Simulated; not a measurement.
# Ni2Ag2Te8, PBE: a self-consistent calculation at fixed positions

Program: an electronic-structure code (development build), plane waves with its own PAW datasets. The cell is disordered. It was generated, and needn't be a real material.

## Input

Lengths are in Å, energies in eV and positions fractional. Keys for the starting density, mixing and convergence are left out.

```yaml
crystal:
  lattice:
    - [7.01587, -0.185584, 0.140054]
    - [1.194304, 5.87181, -0.157839]
    - [0.611565, -0.525589, 8.165172]
  atoms:
    - { symbol: Ni, position: [0.938386, 0.401461, 0.50053] }
    - { symbol: Ni, position: [0.355118, 0.494798, 0.899677] }
    - { symbol: Ag, position: [0.762417, 0.104921, 0.262298] }
    - { symbol: Ag, position: [0.622899, 0.639492, 0.197485] }
    - { symbol: Te, position: [0.578316, 0.244582, 0.614434] }
    - { symbol: Te, position: [0.024731, 0.351593, 0.059149] }
    - { symbol: Te, position: [0.329591, 0.356194, 0.331053] }
    - { symbol: Te, position: [0.501878, 0.030954, 0.982543] }
    - { symbol: Te, position: [0.756745, 0.575286, 0.834265] }
    - { symbol: Te, position: [0.133469, 0.747493, 0.660577] }
    - { symbol: Te, position: [0.560144, 0.751491, 0.55936] }
    - { symbol: Te, position: [0.180369, 0.827048, 0.174774] }
kpoints:
  mp_grid: { grid: [3, 3, 3], shift: [0.5, 0.5, 0.5] }
magnetization:
  spin_polarized: false
scf:
  occupations: { method: fermi_dirac }
  lower_state_search: "off"
hamiltonian:
  pseudopotentials: { kind: paw }
  xc: pbe
basis:
  ecutwfc: 420
```

## Result

- Free energy: -82695.8386 eV per cell, -6891.3199 eV per atom (its zero depends on the PAW datasets)
- Energy extrapolated to zero smearing: -82695.6755 eV per cell
- Valence electrons: 202
- k-points at the start of the run: 14
- Spin: not polarised

Electrons near each atom are the smooth valence density's integral over a sphere (radii in Å: Ni 1.38, Ag 1.40, Te 1.40). The spheres may overlap, only waves up to 11 Å⁻¹ are summed, and the values aren't ionic charges.

| Atom | Electrons |
|---|---|
| Ni 1 | 17.07 |
| Ni 2 | 17.18 |
| Ag 3 | 17.91 |
| Ag 4 | 17.92 |
| Te 5 | 14.00 |
| Te 6 | 13.97 |
| Te 7 | 13.95 |
| Te 8 | 13.95 |
| Te 9 | 14.01 |
| Te 10 | 13.92 |
| Te 11 | 14.04 |
| Te 12 | 13.93 |

Long-wave Fourier components of the smooth valence density, as its integral over the cell times exp(-iG·r), in electrons:

| h k l | d, Å | Re | Im |
|---|---|---|---|
| 0 0 1 | 8.132 | 3.76 | -14.0 |
| 1 0 0 | 6.872 | -22.2 | 10.7 |
| 0 1 0 | 5.879 | -36.0 | 0.10 |
| 1 0 1 | 5.561 | -2.24 | -18.8 |
| 0 1 -1 | 4.988 | 13.7 | 21.9 |
| 1 0 -1 | 4.984 | -11.6 | -7.31 |
| 1 1 0 | 4.930 | 0.55 | -2.64 |
| 0 1 1 | 4.568 | -9.97 | -10.4 |
| 1 1 1 | 4.219 | -10.4 | -5.05 |
| 1 1 -1 | 4.212 | 1.04 | 3.53 |
| 1 -1 0 | 4.114 | -16.4 | 12.9 |
| 0 0 2 | 4.066 | -0.38 | -17.0 |
| 1 -1 1 | 3.882 | 32.6 | -4.40 |
| 1 0 2 | 3.683 | 8.27 | -18.4 |

This state isn't known to be the ground state.
